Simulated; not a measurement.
# Ho4Ni4, a composed functional: a self-consistent calculation at fixed positions

Program: an electronic-structure code (development build), plane waves with its own PAW datasets. The cell is a known structure type with other elements put in, at an estimated volume. It was generated, and needn't be a real material.

## Input

Lengths are in Å, energies in eV and positions fractional. Keys for the starting density, mixing and convergence are left out.

```yaml
crystal:
  lattice:
    - [5.21279378, 0.0, 0.0]
    - [0.0, 5.21279378, 0.0]
    - [0.0, 0.0, 7.37285033]
  atoms:
    - { symbol: Ho, position: [0.974, 0.033, 0.25] }
    - { symbol: Ho, position: [0.026, 0.967, 0.75] }
    - { symbol: Ho, position: [0.474, 0.467, 0.75] }
    - { symbol: Ho, position: [0.526, 0.533, 0.25] }
    - { symbol: Ni, position: [0.5, 0.0, 0.0] }
    - { symbol: Ni, position: [0.5, 0.0, 0.5] }
    - { symbol: Ni, position: [0.0, 0.5, 0.0] }
    - { symbol: Ni, position: [0.0, 0.5, 0.5] }
kpoints:
  mp_grid: { grid: [4, 4, 3], shift: [0.5, 0.5, 0.0] }
magnetization:
  spin_polarized: false
scf:
  occupations: { method: fermi_dirac }
  lower_state_search: "off"
hamiltonian:
  pseudopotentials: { kind: paw }
  xc: { exchange: { rpbe: 0.72, rpw86: 0.28 }, correlation: pbe }
basis:
  ecutwfc: 420
```

## Result

- Free energy: -68780.0067 eV per cell, -8597.5008 eV per atom (its zero depends on the PAW datasets)
- Energy extrapolated to zero smearing: -68778.5007 eV per cell
- Valence electrons: 156
- k-points at the start of the run: 8
- Spin: not polarised

Electrons near each atom are the smooth valence density's integral over a sphere (radii in Å: Ho 1.40, Ni 1.38). The spheres may overlap, only waves up to 11 Å⁻¹ are summed, and the values aren't ionic charges.

| Atom | Electrons |
|---|---|
| Ho 1 | 18.85 |
| Ho 2 | 18.85 |
| Ho 3 | 18.85 |
| Ho 4 | 18.85 |
| Ni 5 | 17.24 |
| Ni 6 | 17.24 |
| Ni 7 | 17.24 |
| Ni 8 | 17.24 |

Long-wave Fourier components of the smooth valence density, as its integral over the cell times exp(-iG·r), in electrons:

| h k l | d, Å | Re | Im |
|---|---|---|---|
| 1 0 1 | 4.256 | 10.7 | 0.00 |
| 1 0 -1 | 4.256 | -10.7 | 0.00 |
| 0 0 2 | 3.686 | -1.75 | 0.00 |
| 1 1 0 | 3.686 | -0.40 | 0.00 |
| 1 -1 0 | 3.686 | -0.40 | 0.00 |
| 1 1 1 | 3.297 | -11.7 | 0.00 |
| 1 1 -1 | 3.297 | 11.7 | 0.00 |
| 1 -1 1 | 3.297 | 11.7 | 0.00 |
| 1 -1 -1 | 3.297 | -11.7 | 0.00 |
| 1 1 2 | 2.607 | -97.7 | 0.00 |
| 1 1 -2 | 2.607 | -97.7 | 0.00 |
| 1 -1 2 | 2.607 | -97.7 | 0.00 |
| 1 -1 -2 | 2.607 | -97.7 | 0.00 |
| 0 2 0 | 2.606 | 95.3 | 0.00 |

This state isn't known to be the ground state.
